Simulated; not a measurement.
# CdGa2Se4, BLYP: a self-consistent calculation at fixed positions

Program: an electronic-structure code (development build), plane waves with its own PAW datasets. The cell is a known structure type with other elements put in, at an estimated volume. It was generated, and needn't be a real material.

## Input

Lengths are in Å, energies in eV and positions fractional. Keys for the starting density, mixing and convergence are left out.

```yaml
crystal:
  lattice:
    - [0.0, 5.748815, 0.0]
    - [5.748815, 0.0, 0.0]
    - [2.874407, 2.874407, -5.571435]
  atoms:
    - { symbol: Cd, position: [0.0, 0.0, 0.0] }
    - { symbol: Ga, position: [0.75, 0.25, 0.5] }
    - { symbol: Ga, position: [0.5, 0.5, 0.0] }
    - { symbol: Se, position: [0.395, 0.405, 0.73] }
    - { symbol: Se, position: [0.595, 0.125, 0.27] }
    - { symbol: Se, position: [0.875, 0.865, 0.73] }
    - { symbol: Se, position: [0.135, 0.605, 0.27] }
kpoints:
  mp_grid: { grid: [4, 4, 3], shift: [0.0, 0.0, 0.0] }
magnetization:
  spin_polarized: false
scf:
  occupations: { method: fermi_dirac, width: 0.1093 }
  lower_state_search: "off"
hamiltonian:
  pseudopotentials: { kind: paw }
  xc: blyp
basis:
  ecutwfc: 420
```

## Result

- Free energy: -37780.8687 eV per cell, -5397.2670 eV per atom (its zero depends on the PAW datasets)
- Energy extrapolated to zero smearing: -37780.8685 eV per cell
- Valence electrons: 110
- k-points at the start of the run: 26
- Spin: not polarised

Electrons near each atom are the smooth valence density's integral over a sphere (radii in Å: Cd 1.40, Ga 1.40, Se 1.40). The spheres may overlap, only waves up to 11 Å⁻¹ are summed, and the values aren't ionic charges.

| Atom | Electrons |
|---|---|
| Cd 1 | 18.78 |
| Ga 2 | 12.10 |
| Ga 3 | 12.13 |
| Se 4 | 15.08 |
| Se 5 | 15.08 |
| Se 6 | 15.08 |
| Se 7 | 15.08 |

Long-wave Fourier components of the smooth valence density, as its integral over the cell times exp(-iG·r), in electrons:

| h k l | d, Å | Re | Im |
|---|---|---|---|
| 0 0 1 | 5.571 | 10.4 | 0.00 |
| 0 1 1 | 5.109 | 2.53 | 9.76 |
| 1 0 1 | 5.109 | 2.53 | -9.76 |
| 0 1 0 | 5.109 | 2.53 | -9.76 |
| 1 0 0 | 5.109 | 2.53 | 9.76 |
| 1 1 1 | 4.065 | 16.1 | 0.00 |
| 1 -1 0 | 4.065 | 16.1 | 0.00 |
| 1 1 2 | 3.284 | 33.1 | -45.4 |
| 1 -1 1 | 3.284 | 33.1 | 45.4 |
| 1 1 0 | 3.284 | 33.1 | 45.4 |
| 1 -1 -1 | 3.284 | 33.1 | -45.4 |
| 0 1 2 | 3.120 | 8.09 | -9.85 |
| 1 0 2 | 3.120 | 8.09 | 9.85 |
| 0 1 -1 | 3.120 | 8.09 | 9.85 |

This state isn't known to be the ground state.
